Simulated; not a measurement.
# As2CeFe2, PBE +U: a self-consistent calculation at fixed positions

Program: an electronic-structure code (development build), plane waves with its own PAW datasets. The cell is a known structure type with other elements put in, at an estimated volume. It was generated, and needn't be a real material.

## Input

Lengths are in Å, energies in eV and positions fractional. Keys for the starting density, mixing and convergence are left out.

```yaml
crystal:
  lattice:
    - [2.09365081, 3.62630918, 0.0]
    - [-2.09365081, 3.62630918, 0.0]
    - [0.0, 0.0, 7.05697664]
  atoms:
    - { symbol: As, position: [0.3333, 0.3334, 0.26] }
    - { symbol: As, position: [0.6667, 0.6666, 0.74] }
    - { symbol: Ce, position: [0.0, 0.0, 0.0], spin: 1.0 }
    - { symbol: Fe, position: [0.3333, 0.3334, 0.62], spin: 4.0 }
    - { symbol: Fe, position: [0.6667, 0.6666, 0.38], spin: 4.0 }
kpoints:
  mp_grid: { grid: [5, 5, 3], shift: [0.0, 0.0, 0.0] }
magnetization:
  spin_polarized: true
scf:
  occupations: { method: fermi_dirac }
hamiltonian:
  pseudopotentials: { kind: paw }
  xc: pbe
  hubbard:
    projectors: all-electron-ortho-atomic
    sites:
      - { species: Ce, l: f, u_eff: 6.78 }
      - { species: Fe, l: d, u_eff: 3.04 }
basis:
  ecutwfc: 420
```

## Result

- Free energy: -25247.3212 eV per cell, -5049.4642 eV per atom (its zero depends on the PAW datasets)
- Energy extrapolated to zero smearing: -25247.2879 eV per cell
- Valence electrons: 74
- k-points at the start of the run: 38 (the crystal's symmetry wasn't imposed)
- Spin: collinear
- Total spin moment of the cell: about 7.5 μB

Electrons near each atom are the smooth valence density's integral over a sphere (radii in Å: As 1.40, Ce 1.40, Fe 1.40). The spheres may overlap, only waves up to 11 Å⁻¹ are summed, and the values aren't ionic charges. The spin moments are the program's own, from other spheres that don't overlap.

| Atom | Electrons | Spin moment, μB |
|---|---|---|
| As 1 | 14.31 | -0.02 |
| As 2 | 14.31 | -0.02 |
| Ce 3 | 9.29 | 1.01 |
| Fe 4 | 15.32 | 3.05 |
| Fe 5 | 15.32 | 3.05 |

Long-wave Fourier components of the smooth valence density, as its integral over the cell times exp(-iG·r), in electrons:

| h k l | d, Å | Re | Im |
|---|---|---|---|
| 0 0 1 | 7.057 | -13.6 | 0.00 |
| 1 0 0 | 3.626 | -17.8 | 0.00 |
| 0 1 0 | 3.626 | -17.8 | 0.00 |
| 1 1 0 | 3.626 | -17.8 | 0.00 |
| 0 0 2 | 3.529 | -14.8 | 0.00 |
| 1 0 1 | 3.225 | 10.1 | 0.00 |
| 1 0 -1 | 3.225 | 18.6 | 0.00 |
| 0 1 1 | 3.225 | 10.1 | 0.00 |
| 0 1 -1 | 3.225 | 18.6 | 0.00 |
| 1 1 1 | 3.225 | 18.6 | 0.00 |
| 1 1 -1 | 3.225 | 10.1 | 0.00 |
| 0 1 2 | 2.529 | -4.31 | 0.00 |
| 0 1 -2 | 2.529 | 27.2 | 0.00 |
| 1 0 2 | 2.529 | -4.44 | 0.00 |

A later search on this cell and these settings reached a state 1.3 meV per atom lower, so the state above isn't the ground state. An open f shell has many self-consistent states, and a run often ends in a higher one.
